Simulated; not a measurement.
# Tl2Se4Al2, RPBE with spin-orbit coupling: a self-consistent calculation at fixed positions

Program: an electronic-structure code (development build), plane waves with its own PAW datasets. The cell matches entry 7221238 of the Crystallography Open Database, at 0.962 times its volume per atom.

## Input

Lengths are in Å, energies in eV and positions fractional. Keys for the starting density, mixing and convergence are left out.

```yaml
crystal:
  lattice:
    - [-4.01267869, 4.01267869, 3.12141098]
    - [4.01267869, -4.01267869, 3.12141098]
    - [4.01267869, 4.01267869, -3.12141098]
  atoms:
    - { symbol: Tl, position: [0.25, 0.25, 0.0] }
    - { symbol: Tl, position: [0.75, 0.75, 0.0] }
    - { symbol: Se, position: [0.6667, 0.1667, 0.8334] }
    - { symbol: Se, position: [0.1667, 0.3333, 0.5] }
    - { symbol: Se, position: [0.3333, 0.8333, 0.1666] }
    - { symbol: Se, position: [0.8333, 0.6667, 0.5] }
    - { symbol: Al, position: [0.75, 0.25, 0.5] }
    - { symbol: Al, position: [0.25, 0.75, 0.5] }
kpoints:
  mp_grid: { grid: [4, 4, 3], shift: [0.5, 0.5, 0.5] }
magnetization:
  noncollinear: true
  spin_orbit: true
scf:
  occupations: { method: fermi_dirac }
hamiltonian:
  pseudopotentials: { kind: paw_fr }
  xc: rpbe
basis:
  ecutwfc: 420
```

## Result

- Free energy: -45977.1664 eV per cell, -5747.1458 eV per atom (its zero depends on the PAW datasets)
- Energy extrapolated to zero smearing: -45977.1635 eV per cell
- Valence electrons: 96
- k-points at the start of the run: 16
- Spin: spinor wavefunctions, with every site's spin moment under 0.01 μB

Electrons near each atom are the smooth valence density's integral over a sphere (radii in Å: Tl 1.40, Se 1.40, Al 1.40). The spheres may overlap, only waves up to 11 Å⁻¹ are summed, and the values aren't ionic charges.

| Atom | Electrons |
|---|---|
| Tl 1 | 11.17 |
| Tl 2 | 11.17 |
| Se 3 | 15.08 |
| Se 4 | 15.08 |
| Se 5 | 15.08 |
| Se 6 | 15.08 |
| Al 7 | 2.18 |
| Al 8 | 2.18 |

Long-wave Fourier components of the smooth valence density, as its integral over the cell times exp(-iG·r), in electrons:

| h k l | d, Å | Re | Im |
|---|---|---|---|
| 0 0 1 | 5.675 | 3.33 | 0.00 |
| 1 -1 0 | 5.675 | 3.33 | 0.00 |
| 1 -1 1 | 4.013 | -5.52 | 0.00 |
| 1 -1 -1 | 4.013 | -5.52 | 0.00 |
| 1 1 -1 | 3.121 | 29.5 | 0.00 |
| 0 1 1 | 3.111 | 33.6 | 0.00 |
| 0 1 -2 | 3.111 | -33.6 | 0.00 |
| 1 0 1 | 3.111 | -33.6 | 0.00 |
| 1 0 -2 | 3.111 | 33.6 | 0.00 |
| 1 -2 0 | 3.111 | -33.6 | 0.00 |
| 1 -2 1 | 3.111 | 33.6 | 0.00 |
| 2 -1 0 | 3.111 | 33.6 | 0.00 |
| 2 -1 -1 | 3.111 | -33.6 | 0.00 |
| 0 0 2 | 2.837 | 24.0 | 0.00 |

This state isn't known to be the ground state.
